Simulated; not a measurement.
# OCNH3, BLYP: a self-consistent calculation at fixed positions

Program: an electronic-structure code (development build), plane waves with its own PAW datasets. The system is an isolated atom, molecule or cluster in a periodic box.

## Input

Lengths are in Å, energies in eV and positions fractional. Keys for the starting density, mixing and convergence are left out.

```yaml
crystal:
  lattice:
    - [11.265349, 0.0, 0.0]
    - [0.0, 10.478699, 0.0]
    - [0.0, 0.0, 11.910633]
  atoms:
    - { symbol: O, position: [0.520003591, 0.524750693, 0.616200854] }
    - { symbol: C, position: [0.478067922, 0.50636975, 0.536075697] }
    - { symbol: "N", position: [0.526642976, 0.56375399, 0.432829825] }
    - { symbol: H, position: [0.405783308, 0.43624601, 0.534435206] }
    - { symbol: H, position: [0.456908022, 0.547446115, 0.383799146] }
    - { symbol: H, position: [0.594216692, 0.51239265, 0.391306462] }
kpoints:
  mp_grid: { grid: [1, 1, 1], shift: [0.0, 0.0, 0.0] }
magnetization:
  spin_polarized: false
scf:
  occupations: { method: fixed }
  lower_state_search: "off"
hamiltonian:
  pseudopotentials: { kind: paw }
  xc: blyp
basis:
  ecutwfc: 420
```

## Result

- Free energy: -1252.6185 eV per cell, -208.7697 eV per atom (its zero depends on the PAW datasets)
- Valence electrons: 18
- k-points at the start of the run: 1
- Spin: not polarised

Electrons near each atom are the smooth valence density's integral over a sphere (radii in Å: O 0.95, C 1.06, N 1.02, H 0.66). The spheres may overlap, only waves up to 11 Å⁻¹ are summed, and the values aren't ionic charges.

| Atom | Electrons |
|---|---|
| O 1 | 6.20 |
| C 2 | 5.84 |
| N 3 | 5.42 |
| H 4 | 0.88 |
| H 5 | 1.02 |
| H 6 | 0.88 |

Long-wave Fourier components of the smooth valence density, as its integral over the cell times exp(-iG·r), in electrons:

| h k l | d, Å | Re | Im |
|---|---|---|---|
| 0 0 1 | 11.911 | -14.9 | 1.92 |
| 1 0 0 | 11.265 | -17.0 | 0.86 |
| 0 1 0 | 10.479 | -16.7 | 3.09 |
| 1 0 1 | 8.184 | 14.2 | -2.48 |
| 1 0 -1 | 8.184 | 13.9 | 1.37 |
| 0 1 1 | 7.867 | 14.3 | -4.54 |
| 0 1 -1 | 7.867 | 13.4 | -0.50 |
| 1 1 0 | 7.673 | 15.1 | -3.78 |
| 1 -1 0 | 7.673 | 16.4 | 2.20 |
| 1 1 1 | 6.450 | -13.0 | 4.97 |
| 1 1 -1 | 6.450 | -11.9 | 0.93 |
| 1 -1 1 | 6.450 | -13.4 | 0.07 |
| 1 -1 -1 | 6.450 | -13.9 | -3.95 |
| 0 0 2 | 5.955 | 7.67 | -2.36 |

This state isn't known to be the ground state.
